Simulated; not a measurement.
# CaFO, BLYP: a self-consistent calculation at fixed positions

Program: an electronic-structure code (development build), plane waves with its own PAW datasets. The system is an isolated atom, molecule or cluster in a periodic box.

## Input

Lengths are in Å, energies in eV and positions fractional. Keys for the starting density, mixing and convergence are left out.

```yaml
crystal:
  lattice:
    - [11.464842, 0.0, 0.0]
    - [0.0, 11.464842, 0.0]
    - [0.0, 0.0, 11.464842]
  atoms:
    - { symbol: Ca, position: [0.5, 0.5, 0.5] }
    - { symbol: F, position: [0.662201756, 0.5, 0.612524308] }
    - { symbol: O, position: [0.359843446, 0.5, 0.597230879] }
kpoints:
  mp_grid: { grid: [1, 1, 1], shift: [0.0, 0.0, 0.0] }
magnetization:
  spin_polarized: true
scf:
  occupations: { method: fermi_dirac }
hamiltonian:
  pseudopotentials: { kind: paw }
  xc: blyp
basis:
  ecutwfc: 420
```

## Result

- Free energy: -3201.5867 eV per cell, -1067.1956 eV per atom (its zero depends on the PAW datasets)
- Energy extrapolated to zero smearing: -3201.5655 eV per cell
- Valence electrons: 23
- k-points at the start of the run: 1
- Spin: collinear
- Total spin moment of the cell: about 1.0 μB

Electrons near each atom are the smooth valence density's integral over a sphere (radii in Å: Ca 1.40, F 0.96, O 0.95). The spheres may overlap, only waves up to 11 Å⁻¹ are summed, and the values aren't ionic charges. The spin moments are the program's own, from other spheres that don't overlap.

| Atom | Electrons | Spin moment, μB |
|---|---|---|
| Ca 1 | 8.71 | 0.00 |
| F 2 | 6.60 | 0.05 |
| O 3 | 5.39 | 0.75 |

Long-wave Fourier components of the smooth valence density, as its integral over the cell times exp(-iG·r), in electrons:

| h k l | d, Å | Re | Im |
|---|---|---|---|
| 0 0 1 | 11.465 | -19.4 | 8.57 |
| 0 1 0 | 11.465 | -22.3 | 0.00 |
| 1 0 0 | 11.465 | -16.4 | 1.45 |
| 0 1 1 | 8.107 | 18.9 | -8.32 |
| 0 1 -1 | 8.107 | 18.9 | 8.32 |
| 1 0 1 | 8.107 | 13.1 | -5.60 |
| 1 0 -1 | 8.107 | 15.6 | 3.97 |
| 1 1 0 | 8.107 | 16.0 | -1.45 |
| 1 -1 0 | 8.107 | 16.0 | -1.45 |
| 1 1 1 | 6.619 | -12.7 | 5.47 |
| 1 1 -1 | 6.619 | -15.2 | -3.82 |
| 1 -1 1 | 6.619 | -12.7 | 5.47 |
| 1 -1 -1 | 6.619 | -15.2 | -3.82 |
| 0 0 2 | 5.732 | 10.9 | -12.5 |

This state isn't known to be the ground state.
